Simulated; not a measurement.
# P4K4Pd2, r2SCAN: a self-consistent calculation at fixed positions

Program: an electronic-structure code (development build), plane waves with its own PAW datasets. The cell is strained, with displaced atoms. It was generated, and needn't be a real material.

## Input

Lengths are in Å, energies in eV and positions fractional. Keys for the starting density, mixing and convergence are left out.

```yaml
crystal:
  lattice:
    - [6.404687, -0.077603, -0.039448]
    - [3.2872, -7.131632, -0.02177]
    - [0.036623, -0.001737, -5.973409]
  atoms:
    - { symbol: P, position: [0.294533, 0.780629, 0.746073] }
    - { symbol: P, position: [0.746026, 0.223472, 0.251554] }
    - { symbol: P, position: [0.046907, 0.211967, 0.247407] }
    - { symbol: P, position: [0.960081, 0.780524, 0.752396] }
    - { symbol: K, position: [0.425407, 0.158595, 0.742992] }
    - { symbol: K, position: [0.573545, 0.838061, 0.262569] }
    - { symbol: Pd, position: [0.985559, 0.002493, 0.007476] }
    - { symbol: Pd, position: [0.999632, 0.013067, 0.480066] }
    - { symbol: K, position: [0.714174, 0.568266, 0.767821] }
    - { symbol: K, position: [0.285982, 0.427921, 0.22731] }
kpoints:
  mp_grid: { grid: [3, 3, 3], shift: [0.5, 0.0, 0.0] }
magnetization:
  spin_polarized: false
scf:
  occupations: { method: fermi_dirac, width: 0.1003 }
  lower_state_search: "off"
hamiltonian:
  pseudopotentials: { kind: paw }
  xc: r2scan
basis:
  ecutwfc: 500
```

## Result

- Free energy: -23180.5447 eV per cell, -2318.0545 eV per atom (its zero depends on the PAW datasets)
- Energy extrapolated to zero smearing: -23180.5429 eV per cell
- Valence electrons: 92
- k-points at the start of the run: 14
- Spin: not polarised

Electrons near each atom are the smooth valence density's integral over a sphere (radii in Å: P 1.39, K 1.40, Pd 1.40). The spheres may overlap, only waves up to 11 Å⁻¹ are summed, and the values aren't ionic charges.

| Atom | Electrons |
|---|---|
| P 1 | 4.74 |
| P 2 | 5.39 |
| P 3 | 5.37 |
| P 4 | 4.74 |
| K 5 | 7.82 |
| K 6 | 7.82 |
| Pd 7 | 17.58 |
| Pd 8 | 17.65 |
| K 9 | 8.01 |
| K 10 | 7.95 |

Long-wave Fourier components of the smooth valence density, as the integral over the cell of the density times exp(-iG·r), in electrons:

| h k l | d, Å | Re | Im |
|---|---|---|---|
| 0 1 0 | 7.091 | 30.8 | -1.60 |
| 0 0 1 | 5.973 | 1.08 | -2.66 |
| 1 1 0 | 5.889 | 23.0 | -1.32 |
| 1 0 0 | 5.784 | 21.7 | 1.43 |
| 0 1 1 | 4.569 | -9.44 | -1.98 |
| 0 1 -1 | 4.568 | 5.82 | 3.20 |
| 1 1 1 | 4.218 | 2.06 | -0.19 |
| 1 0 1 | 4.178 | -1.88 | -2.19 |
| 1 1 -1 | 4.170 | -1.46 | 5.28 |
| 1 0 -1 | 4.133 | 2.90 | 4.20 |
| 1 2 0 | 3.848 | 31.4 | -1.85 |
| 1 -1 0 | 3.760 | 30.2 | 3.10 |
| 0 2 0 | 3.546 | 19.3 | -2.62 |
| 1 2 1 | 3.246 | -22.6 | 0.81 |

This state isn't known to be the ground state.
